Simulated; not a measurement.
# PbTiO3, HSE06: a self-consistent calculation at fixed positions

Program: an electronic-structure code (development build), plane waves with its own PAW datasets. The cell is strained, with displaced atoms. It was generated, and needn't be a real material.

## Input

Lengths are in Å, energies in eV and positions fractional. Keys for the starting density, mixing and convergence are left out.

```yaml
crystal:
  lattice:
    - [3.897611, -0.004539, -0.005332]
    - [-0.004539, 3.882268, 0.013023]
    - [-0.005421, 0.01324, 3.933019]
  atoms:
    - { symbol: Pb, position: [0.049998, 0.02224, 0.004842] }
    - { symbol: Ti, position: [0.514753, 0.475889, 0.498467], spin: 1.0 }
    - { symbol: O, position: [0.488215, 0.490988, 0.050192] }
    - { symbol: O, position: [0.50595, 0.012888, 0.557798] }
    - { symbol: O, position: [0.98797, 0.487384, 0.576423] }
kpoints:
  mp_grid: { grid: [3, 3, 3], shift: [0, 0, 0] }
magnetization:
  spin_polarized: true
scf:
  occupations: { method: fermi_dirac, width: 0.0514 }
hamiltonian:
  pseudopotentials: { kind: paw }
  xc: hse06
basis:
  ecutwfc: 420
```

## Result

The hybrid ran on the mesh above. Its free energy and density were then corrected to a 5×5×5 mesh, by adding the change that a PBE run showed between the two meshes.

- Free energy: -16114.6090 eV per cell, -3222.9218 eV per atom (its zero depends on the PAW datasets)
- Valence electrons: 44
- k-points at the start of the run: 14
- Spin: collinear, with every site's spin moment under 0.01 μB

Electrons near each atom are the smooth valence density's integral over a sphere (radii in Å: Pb 1.40, Ti 1.40, O 0.95). The spheres may overlap, only waves up to 11 Å⁻¹ are summed, and the values aren't ionic charges.

| Atom | Electrons |
|---|---|
| Pb 1 | 11.83 |
| Ti 2 | 12.34 |
| O 3 | 5.80 |
| O 4 | 5.79 |
| O 5 | 5.77 |

Long-wave Fourier components of the smooth valence density, as the integral over the cell of the density times exp(-iG·r), in electrons:

| h k l | d, Å | Re | Im |
|---|---|---|---|
| 0 0 1 | 3.933 | -3.69 | 2.20 |
| 1 0 0 | 3.898 | -4.71 | -1.84 |
| 0 1 0 | 3.882 | -4.31 | -3.68 |
| 1 0 -1 | 2.772 | 9.71 | -5.12 |
| 0 1 1 | 2.772 | 9.28 | 1.22 |
| 1 0 1 | 2.765 | 8.90 | -1.81 |
| 1 -1 0 | 2.754 | 8.87 | -2.93 |
| 0 1 -1 | 2.754 | 8.88 | -0.23 |
| 1 1 0 | 2.747 | 8.50 | -2.13 |
| 1 -1 -1 | 2.263 | 9.73 | 4.93 |
| 1 1 1 | 2.255 | 9.22 | -6.30 |
| 1 1 -1 | 2.249 | 8.82 | 2.14 |
| 1 -1 1 | 2.249 | 9.74 | -3.61 |
| 0 0 2 | 1.966 | 15.1 | -6.42 |

This state isn't known to be the ground state. A hybrid can settle in a wrong state on a partly filled d or f shell, so these values are doubtful.
